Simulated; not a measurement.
# Pr4Ir8, PBE: a self-consistent calculation at fixed positions

Program: an electronic-structure code (development build), plane waves with its own PAW datasets. The cell is strained, with displaced atoms. It was generated, and needn't be a real material.

## Input

Lengths are in Å, energies in eV and positions fractional. Keys for the starting density, mixing and convergence are left out.

```yaml
crystal:
  lattice:
    - [-3.827864, 7.666339, 3.835559]
    - [3.846, 0.005254, 3.843187]
    - [3.836352, 3.829962, 0.014902]
  atoms:
    - { symbol: Pr, position: [0.005112, 0.001665, 0.997717] }
    - { symbol: Pr, position: [0.499657, 0.494655, 0.96499] }
    - { symbol: Pr, position: [0.132026, 0.426005, 0.253639] }
    - { symbol: Pr, position: [0.603174, 0.846479, 0.262923] }
    - { symbol: Ir, position: [0.307465, 0.970781, 0.619787] }
    - { symbol: Ir, position: [0.819227, 0.423233, 0.649551] }
    - { symbol: Ir, position: [0.07378, 0.716055, 0.617897] }
    - { symbol: Ir, position: [0.527869, 0.145816, 0.628538] }
    - { symbol: Ir, position: [0.303712, 0.950508, 0.123159] }
    - { symbol: Ir, position: [0.799208, 0.417411, 0.080756] }
    - { symbol: Ir, position: [0.331309, 0.474194, 0.601437] }
    - { symbol: Ir, position: [0.803598, 0.963606, 0.571214] }
kpoints:
  mp_grid: { grid: [2, 4, 4], shift: [0.5, 0.5, 0.5] }
magnetization:
  spin_polarized: false
scf:
  occupations: { method: fermi_dirac }
  lower_state_search: "off"
hamiltonian:
  pseudopotentials: { kind: paw }
  xc: pbe
basis:
  ecutwfc: 420
```

## Result

- Free energy: -123225.5954 eV per cell, -10268.7996 eV per atom (its zero depends on the PAW datasets)
- Energy extrapolated to zero smearing: -123224.8946 eV per cell
- Valence electrons: 188
- k-points at the start of the run: 16
- Spin: not polarised

Electrons near each atom are the smooth valence density's integral over a sphere (radii in Å: Pr 1.40, Ir 1.40). The spheres may overlap, only waves up to 11 Å⁻¹ are summed, and the values aren't ionic charges.

| Atom | Electrons |
|---|---|
| Pr 1 | 10.54 |
| Pr 2 | 10.61 |
| Pr 3 | 10.56 |
| Pr 4 | 10.60 |
| Ir 5 | 16.36 |
| Ir 6 | 16.16 |
| Ir 7 | 16.06 |
| Ir 8 | 16.30 |
| Ir 9 | 16.20 |
| Ir 10 | 16.19 |
| Ir 11 | 16.20 |
| Ir 12 | 15.96 |

Long-wave Fourier components of the smooth valence density, as the integral over the cell of the density times exp(-iG·r), in electrons:

| h k l | d, Å | Re | Im |
|---|---|---|---|
| 1 0 0 | 8.848 | -4.72 | -5.47 |
| 0 1 1 | 4.633 | -3.24 | -6.23 |
| 0 1 0 | 4.626 | 4.73 | 0.00 |
| 1 0 1 | 4.615 | 1.46 | 2.54 |
| 1 1 1 | 4.438 | -7.62 | -25.6 |
| 1 -1 0 | 4.430 | -22.5 | -20.1 |
| 2 0 0 | 4.424 | -17.6 | 21.7 |
| 0 0 1 | 4.415 | -21.7 | 20.8 |
| 1 -1 -1 | 3.837 | -7.36 | -4.23 |
| 1 1 0 | 3.834 | 4.41 | -1.76 |
| 2 0 1 | 3.830 | -7.89 | 0.01 |
| 2 1 1 | 3.524 | 9.44 | 9.07 |
| 2 -1 0 | 3.519 | -10.4 | -2.95 |
| 1 0 -1 | 3.509 | 3.22 | 5.10 |

This state isn't known to be the ground state. Spin polarisation was switched off, and a magnetic state may lie much lower.
